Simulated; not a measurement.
# O8La4AgLi, PBE: a self-consistent calculation at fixed positions

Program: an electronic-structure code (development build), plane waves with its own PAW datasets. The cell is a known structure type with other elements put in, at an estimated volume. It was generated, and needn't be a real material.

## Input

Lengths are in Å, energies in eV and positions fractional. Keys for the starting density, mixing and convergence are left out.

```yaml
crystal:
  lattice:
    - [-5.718921, 0.0, 0.0]
    - [0.0, -5.712872, 0.0]
    - [0.0, 2.856436, 6.179922]
  atoms:
    - { symbol: O, position: [0.747, 0.7532, 0.0] }
    - { symbol: O, position: [0.253, 0.2468, 0.0] }
    - { symbol: O, position: [0.747, 0.2468, 0.0] }
    - { symbol: O, position: [0.253, 0.7532, 0.0] }
    - { symbol: La, position: [0.0, 0.14907, 0.29814] }
    - { symbol: La, position: [0.0, 0.85093, 0.70186] }
    - { symbol: La, position: [0.5, 0.35036, 0.70072] }
    - { symbol: La, position: [0.5, 0.64964, 0.29928] }
    - { symbol: Ag, position: [0.5, 0.0, 0.0] }
    - { symbol: O, position: [0.7508, 0.0, 0.5] }
    - { symbol: O, position: [0.2492, 0.5, 0.5] }
    - { symbol: O, position: [0.2492, 0.0, 0.5] }
    - { symbol: O, position: [0.7508, 0.5, 0.5] }
    - { symbol: Li, position: [0.0, 0.5, 0.0] }
kpoints:
  mp_grid: { grid: [3, 4, 3], shift: [0.0, 0.0, 0.5] }
magnetization:
  spin_polarized: false
scf:
  occupations: { method: fermi_dirac }
  lower_state_search: "off"
hamiltonian:
  pseudopotentials: { kind: paw }
  xc: pbe
basis:
  ecutwfc: 420
```

## Result

- Free energy: -37352.9780 eV per cell, -2668.0699 eV per atom (its zero depends on the PAW datasets)
- Energy extrapolated to zero smearing: -37352.9769 eV per cell
- Valence electrons: 114
- k-points at the start of the run: 14
- Spin: not polarised

Electrons near each atom are the smooth valence density's integral over a sphere (radii in Å: O 0.95, La 1.40, Ag 1.40, Li 1.40). The spheres may overlap, only waves up to 11 Å⁻¹ are summed, and the values aren't ionic charges.

| Atom | Electrons |
|---|---|
| O 1 | 5.63 |
| O 2 | 5.63 |
| O 3 | 5.63 |
| O 4 | 5.63 |
| La 5 | 8.32 |
| La 6 | 8.32 |
| La 7 | 8.31 |
| La 8 | 8.31 |
| Ag 9 | 18.62 |
| O 10 | 5.72 |
| O 11 | 5.72 |
| O 12 | 5.72 |
| O 13 | 5.72 |
| Li 14 | 3.18 |

Long-wave Fourier components of the smooth valence density, as its integral over the cell times exp(-iG·r), in electrons:

| h k l | d, Å | Re | Im |
|---|---|---|---|
| 0 0 1 | 6.180 | 9.20 | 0.00 |
| 1 0 0 | 5.719 | -14.5 | 0.00 |
| 0 1 0 | 5.186 | 14.3 | 0.00 |
| 0 1 -1 | 5.186 | 14.3 | 0.00 |
| 1 0 1 | 4.197 | -13.2 | 0.00 |
| 1 0 -1 | 4.197 | -13.2 | 0.00 |
| 1 1 0 | 3.842 | -2.81 | 0.00 |
| 1 1 -1 | 3.842 | -2.81 | 0.00 |
| 1 -1 0 | 3.842 | -2.81 | 0.00 |
| 1 -1 1 | 3.842 | -2.81 | 0.00 |
| 0 1 1 | 3.342 | 11.8 | 0.00 |
| 0 1 -2 | 3.342 | 11.8 | 0.00 |
| 0 0 2 | 3.090 | 37.8 | 0.00 |
| 1 1 1 | 2.885 | -28.4 | 0.00 |

This state isn't known to be the ground state.
